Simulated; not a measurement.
# ScF6Rb2Cr, PBE +U: a self-consistent calculation at fixed positions

Program: an electronic-structure code (development build), plane waves with its own PAW datasets. The cell is a known structure type with other elements put in, at an estimated volume. It was generated, and needn't be a real material.

## Input

Lengths are in Å, energies in eV and positions fractional. Keys for the starting density, mixing and convergence are left out.

```yaml
crystal:
  lattice:
    - [0.0, 4.357206, 4.357206]
    - [4.357206, 0.0, 4.357206]
    - [4.357206, 4.357206, 0.0]
  atoms:
    - { symbol: Sc, position: [0.0, 0.0, 0.0] }
    - { symbol: F, position: [0.78, 0.22, 0.22] }
    - { symbol: F, position: [0.22, 0.78, 0.22] }
    - { symbol: F, position: [0.22, 0.78, 0.78] }
    - { symbol: F, position: [0.78, 0.22, 0.78] }
    - { symbol: F, position: [0.22, 0.22, 0.78] }
    - { symbol: F, position: [0.78, 0.78, 0.22] }
    - { symbol: Rb, position: [0.25, 0.25, 0.25] }
    - { symbol: Rb, position: [0.75, 0.75, 0.75] }
    - { symbol: Cr, position: [0.5, 0.5, 0.5], spin: 3.0 }
kpoints:
  mp_grid: { grid: [4, 4, 4], shift: [0.0, 0.0, 0.0] }
magnetization:
  spin_polarized: true
scf:
  occupations: { method: fermi_dirac }
hamiltonian:
  pseudopotentials: { kind: paw }
  xc: pbe
  hubbard:
    sites: [{ species: Cr, l: d, u_eff: 6.9 }]
    projectors: all-electron-ortho-atomic
total_charge: 1
basis:
  ecutwfc: 420
```

## Result

- Free energy: -16915.3037 eV per cell, -1691.5304 eV per atom (its zero depends on the PAW datasets)
- Energy extrapolated to zero smearing: -16915.3037 eV per cell
- Valence electrons: 84
- k-points at the start of the run: 36 (the crystal's symmetry wasn't imposed)
- Spin: collinear
- Total spin moment of the cell: about 4.0 μB

Electrons near each atom are the smooth valence density's integral over a sphere (radii in Å: Sc 1.40, F 0.96, Rb 1.40, Cr 1.40). The spheres may overlap, only waves up to 11 Å⁻¹ are summed, and the values aren't ionic charges. The spin moments are the program's own, from other spheres that don't overlap.

| Atom | Electrons | Spin moment, μB |
|---|---|---|
| Sc 1 | 10.97 | 0.00 |
| F 2 | 6.73 | 0.00 |
| F 3 | 6.73 | 0.00 |
| F 4 | 6.73 | 0.00 |
| F 5 | 6.73 | 0.00 |
| F 6 | 6.73 | -0.01 |
| F 7 | 6.73 | -0.01 |
| Rb 8 | 7.43 | 0.00 |
| Rb 9 | 7.43 | 0.00 |
| Cr 10 | 12.26 | 3.54 |

Eigenvalues of the Hubbard occupation matrices (spin up; spin down):

- Cr 10 3d: 0.07 0.99 0.99 0.99 0.99; 0.01 0.01 0.01 0.04 0.05

Long-wave Fourier components of the smooth valence density, as its integral over the cell times exp(-iG·r), in electrons:

| h k l | d, Å | Re | Im |
|---|---|---|---|
| 0 0 1 | 5.031 | 4.39 | 0.00 |
| 0 1 0 | 5.031 | 4.39 | 0.00 |
| 1 0 0 | 5.031 | 4.39 | 0.00 |
| 1 1 1 | 5.031 | 4.39 | 0.00 |
| 0 1 1 | 4.357 | 20.5 | 0.00 |
| 1 0 1 | 4.357 | 20.5 | 0.00 |
| 1 1 0 | 4.357 | 20.6 | 0.00 |
| 0 1 -1 | 3.081 | 14.8 | 0.00 |
| 1 0 -1 | 3.081 | 14.8 | 0.00 |
| 1 1 2 | 3.081 | 14.7 | 0.00 |
| 1 -1 0 | 3.081 | 14.7 | 0.00 |
| 1 2 1 | 3.081 | 14.8 | 0.00 |
| 2 1 1 | 3.081 | 14.8 | 0.00 |
| 0 1 2 | 2.627 | -4.49 | 0.00 |

This state isn't known to be the ground state.
